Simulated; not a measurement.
# Cu4Se2, a composed functional: a self-consistent calculation at fixed positions

Program: an electronic-structure code (development build), plane waves with its own PAW datasets. The cell is strained, with displaced atoms. It was generated, and needn't be a real material.

## Input

Lengths are in Å, energies in eV and positions fractional. Keys for the starting density, mixing and convergence are left out.

```yaml
crystal:
  lattice:
    - [-2.857069, 0.008599, 2.94631]
    - [2.8245, 0.033148, 2.913741]
    - [0.024549, 5.82475, 0.041748]
  atoms:
    - { symbol: Cu, position: [0.919975, 0.526046, 0.248817] }
    - { symbol: Cu, position: [0.483627, 0.033331, 0.74875] }
    - { symbol: Cu, position: [0.977257, 0.011927, 0.470571] }
    - { symbol: Cu, position: [0.492857, 0.552313, 0.000345] }
    - { symbol: Se, position: [0.024166, 0.953674, 0.986905] }
    - { symbol: Se, position: [0.466855, 0.555477, 0.527635] }
kpoints:
  mp_grid: { grid: [3, 3, 2], shift: [0, 0, 0] }
magnetization:
  spin_polarized: false
scf:
  occupations: { method: fermi_dirac }
hamiltonian:
  pseudopotentials: { kind: paw }
  xc:
    exchange: pbe
    correlation: pbe
    exx: { coeff: 0.451, omega: 0.119 }
basis:
  ecutwfc: 420
```

## Result

The hybrid ran on the mesh above. Its free energy and density were then corrected to a 5×5×3 mesh, by adding the change that a PBE run showed between the two meshes.

- Free energy: -37438.6996 eV per cell, -6239.7833 eV per atom (its zero depends on the PAW datasets)
- Valence electrons: 108
- k-points at the start of the run: 10
- Spin: not polarised

Electrons near each atom are the smooth valence density's integral over a sphere (radii in Å: Cu 1.40, Se 1.40). The spheres may overlap, only waves up to 11 Å⁻¹ are summed, and the values aren't ionic charges.

| Atom | Electrons |
|---|---|
| Cu 1 | 18.74 |
| Cu 2 | 18.88 |
| Cu 3 | 18.35 |
| Cu 4 | 18.50 |
| Se 5 | 15.22 |
| Se 6 | 15.14 |

Long-wave Fourier components of the smooth valence density, as its integral over the cell times exp(-iG·r), in electrons:

| h k l | d, Å | Re | Im |
|---|---|---|---|
| 0 0 1 | 5.824 | 0.48 | 0.37 |
| 1 0 0 | 4.102 | -1.96 | 3.22 |
| 0 1 0 | 4.056 | 0.92 | 11.4 |
| 1 0 1 | 3.360 | 2.63 | -34.6 |
| 0 1 1 | 3.354 | -3.33 | 31.9 |
| 1 0 -1 | 3.348 | -17.2 | 30.3 |
| 0 1 -1 | 3.303 | -12.4 | -20.7 |
| 1 1 0 | 2.930 | 21.5 | -6.40 |
| 0 0 2 | 2.912 | 19.6 | 2.87 |
| 1 -1 0 | 2.841 | 20.8 | -3.87 |
| 1 1 1 | 2.632 | -5.89 | -2.92 |
| 1 1 -1 | 2.602 | 5.54 | -1.35 |
| 1 -1 -1 | 2.562 | 4.49 | -4.52 |
| 1 -1 1 | 2.544 | -3.97 | -9.66 |

This state isn't known to be the ground state.
